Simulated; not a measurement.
# Co4As4, r2SCAN: a self-consistent calculation at fixed positions

Program: an electronic-structure code (development build), plane waves with its own PAW datasets. The cell is strained, with displaced atoms. It was generated, and needn't be a real material.

## Input

Lengths are in Å, energies in eV and positions fractional. Keys for the starting density, mixing and convergence are left out.

```yaml
crystal:
  lattice:
    - [5.26565, 0.008153, 0.008515]
    - [0.009051, 5.890187, 0.024531]
    - [0.00562, 0.014584, 3.453016]
  atoms:
    - { symbol: Co, position: [0.993851, 0.230118, 0.231943] }
    - { symbol: Co, position: [0.033491, 0.792576, 0.753595] }
    - { symbol: Co, position: [0.515034, 0.695253, 0.79078] }
    - { symbol: Co, position: [0.477598, 0.32364, 0.2509] }
    - { symbol: As, position: [0.19008, 0.593163, 0.245584] }
    - { symbol: As, position: [0.796255, 0.397453, 0.737355] }
    - { symbol: As, position: [0.348255, 0.0676, 0.729633] }
    - { symbol: As, position: [0.663226, 0.888364, 0.297087] }
kpoints:
  mp_grid: { grid: [4, 3, 5], shift: [0.0, 0.0, 0.5] }
magnetization:
  spin_polarized: false
scf:
  occupations: { method: fermi_dirac, width: 0.04 }
  lower_state_search: "off"
hamiltonian:
  pseudopotentials: { kind: paw }
  xc: r2scan
basis:
  ecutwfc: 500
```

## Result

- Free energy: -39984.4300 eV per cell, -4998.0537 eV per atom (its zero depends on the PAW datasets)
- Energy extrapolated to zero smearing: -39984.4117 eV per cell
- Valence electrons: 128
- k-points at the start of the run: 31
- Spin: not polarised

Electrons near each atom are the smooth valence density's integral over a sphere (radii in Å: Co 1.39, As 1.40). The spheres may overlap, only waves up to 11 Å⁻¹ are summed, and the values aren't ionic charges.

| Atom | Electrons |
|---|---|
| Co 1 | 17.02 |
| Co 2 | 17.12 |
| Co 3 | 17.47 |
| Co 4 | 17.16 |
| As 5 | 14.67 |
| As 6 | 14.53 |
| As 7 | 14.44 |
| As 8 | 14.49 |

Long-wave Fourier components of the smooth valence density, as the integral over the cell of the density times exp(-iG·r), in electrons:

| h k l | d, Å | Re | Im |
|---|---|---|---|
| 0 1 0 | 5.890 | -5.65 | 2.74 |
| 1 0 0 | 5.266 | -5.82 | -2.46 |
| 1 1 0 | 3.932 | 2.17 | -3.39 |
| 1 -1 0 | 3.920 | -3.24 | 0.97 |
| 0 0 1 | 3.453 | 0.06 | 0.01 |
| 0 1 1 | 2.990 | -29.5 | 6.64 |
| 0 1 -1 | 2.968 | 21.8 | -4.19 |
| 0 2 0 | 2.945 | -25.4 | 8.12 |
| 1 0 1 | 2.892 | -1.64 | -3.54 |
| 1 0 -1 | 2.883 | 2.98 | -0.67 |
| 2 0 0 | 2.633 | 23.7 | -3.60 |
| 1 1 1 | 2.605 | 29.3 | 0.92 |
| 1 -1 -1 | 2.595 | -29.8 | 7.96 |
| 1 -1 1 | 2.587 | 32.7 | -2.14 |

This state isn't known to be the ground state. Spin polarisation was switched off, and a magnetic state may lie much lower.
